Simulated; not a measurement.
# OCH3, r2SCAN: a self-consistent calculation at fixed positions

Program: an electronic-structure code (development build), plane waves with its own PAW datasets. The system is an isolated atom, molecule or cluster in a periodic box.

## Input

Lengths are in Å, energies in eV and positions fractional. Keys for the starting density, mixing and convergence are left out.

```yaml
crystal:
  lattice:
    - [10.222933, 0.0, 0.0]
    - [0.0, 10.308355, 0.0]
    - [0.0, 0.0, 11.234794]
  atoms:
    - { symbol: O, position: [0.419135694, 0.461373655, 0.58988274], spin: -0.71 }
    - { symbol: C, position: [0.503293825, 0.493957849, 0.492136822] }
    - { symbol: H, position: [0.543904905, 0.582936008, 0.505616496] }
    - { symbol: H, position: [0.580864306, 0.417063992, 0.488720132] }
    - { symbol: H, position: [0.44969647, 0.48504957, 0.41011726] }
kpoints:
  mp_grid: { grid: [1, 1, 1], shift: [0.0, 0.0, 0.0] }
magnetization:
  spin_polarized: true
scf:
  occupations: { method: gaussian, width: 0.0391 }
  lower_state_search: "off"
hamiltonian:
  pseudopotentials: { kind: paw }
  xc: r2scan
basis:
  ecutwfc: 500
```

## Result

- Free energy: -865.4540 eV per cell, -173.0908 eV per atom (its zero depends on the PAW datasets)
- Valence electrons: 13
- Spin: collinear
- Total spin moment of the cell: about -1.0 μB

Electrons near each atom are the smooth valence density's integral over a sphere (radii in Å: O 0.95, C 1.06, H 0.66). The spheres may overlap, only waves up to 11 Å⁻¹ are summed, and the values aren't ionic charges. The spin moments are the program's own, from other spheres that don't overlap.

| Atom | Electrons | Spin moment, μB |
|---|---|---|
| O 1 | 5.53 | -0.59 |
| C 2 | 4.78 | 0.01 |
| H 3 | 0.98 | 0.00 |
| H 4 | 0.82 | -0.04 |
| H 5 | 0.89 | -0.02 |

Long-wave Fourier components of the smooth valence density, as its integral over the cell times exp(-iG·r), in electrons:

| h k l | d, Å | Re | Im |
|---|---|---|---|
| 0 0 1 | 11.235 | -11.5 | 2.55 |
| 0 1 0 | 10.308 | -12.1 | -1.67 |
| 1 0 0 | 10.223 | -11.6 | -2.47 |
| 0 1 1 | 7.596 | 11.3 | -0.99 |
| 0 1 -1 | 7.596 | 10.0 | 3.78 |
| 1 0 1 | 7.561 | 11.7 | -0.18 |
| 1 0 -1 | 7.561 | 8.81 | 4.00 |
| 1 1 0 | 7.259 | 10.1 | 3.76 |
| 1 -1 0 | 7.259 | 11.4 | 0.99 |
| 1 1 1 | 6.097 | -10.9 | -1.42 |
| 1 1 -1 | 6.097 | -7.13 | -4.58 |
| 1 -1 1 | 6.097 | -10.9 | 1.64 |
| 1 -1 -1 | 6.097 | -9.28 | -3.02 |
| 0 0 2 | 5.617 | 7.72 | -3.88 |

This state isn't known to be the ground state.
